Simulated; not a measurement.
# F3RbCa, PBE: a self-consistent calculation at fixed positions

Program: an electronic-structure code (development build), plane waves with its own PAW datasets. The cell is strained, with displaced atoms. It was generated, and needn't be a real material. It carries a charge of -1 e.

## Input

Lengths are in Å, energies in eV and positions fractional. Keys for the starting density, mixing and convergence are left out.

```yaml
crystal:
  lattice:
    - [4.387109, 0.00757, -0.015569]
    - [0.00757, 4.357858, 0.009604]
    - [-0.015569, 0.009604, 4.397083]
  atoms:
    - { symbol: F, position: [0.02646, 0.466017, 0.497579], spin: 0.2 }
    - { symbol: F, position: [0.52898, 0.993367, 0.51799], spin: 0.2 }
    - { symbol: F, position: [0.477455, 0.510453, 0.989545], spin: 0.2 }
    - { symbol: Rb, position: [0.994983, 0.983583, 0.012436], spin: 0.2 }
    - { symbol: Ca, position: [0.527496, 0.466311, 0.490499], spin: 0.2 }
kpoints:
  mp_grid: { grid: [4, 4, 4], shift: [0.5, 0.0, 0.0] }
magnetization:
  spin_polarized: true
scf:
  occupations: { method: fermi_dirac, width: 0.0352 }
hamiltonian:
  pseudopotentials: { kind: paw }
  xc: pbe
basis:
  ecutwfc: 420
total_charge: -1.0
```

## Result

- Free energy: -7507.4589 eV per cell, -1501.4918 eV per atom (its zero depends on the PAW datasets)
- Energy extrapolated to zero smearing: -7507.4572 eV per cell
- Valence electrons: 41
- k-points at the start of the run: 32
- Spin: collinear, with every site's spin moment under 0.01 μB

Electrons near each atom are the smooth valence density's integral over a sphere (radii in Å: F 0.96, Rb 1.40, Ca 1.40). The spheres may overlap, only waves up to 11 Å⁻¹ are summed, and the values aren't ionic charges.

| Atom | Electrons |
|---|---|
| F 1 | 6.75 |
| F 2 | 6.76 |
| F 3 | 6.75 |
| Rb 4 | 7.56 |
| Ca 5 | 8.93 |

Long-wave Fourier components of the smooth valence density, as the integral over the cell of the density times exp(-iG·r), in electrons:

| h k l | d, Å | Re | Im |
|---|---|---|---|
| 0 0 1 | 4.397 | -7.55 | 0.13 |
| 1 0 0 | 4.387 | -7.38 | 0.64 |
| 0 1 0 | 4.358 | -7.32 | -1.57 |
| 1 0 -1 | 3.117 | 4.44 | -0.66 |
| 0 1 1 | 3.102 | 4.13 | 3.33 |
| 1 1 0 | 3.097 | 4.48 | 1.75 |
| 1 0 1 | 3.095 | 4.38 | -2.79 |
| 0 1 -1 | 3.088 | 4.32 | 2.62 |
| 1 -1 0 | 3.086 | 4.43 | 1.98 |
| 1 -1 -1 | 2.536 | 13.2 | 0.35 |
| 1 1 -1 | 2.534 | 13.2 | 0.84 |
| 1 1 1 | 2.530 | 13.0 | -0.54 |
| 1 -1 1 | 2.517 | 12.6 | -0.99 |
| 0 0 2 | 2.199 | 19.6 | -0.15 |

This state isn't known to be the ground state.
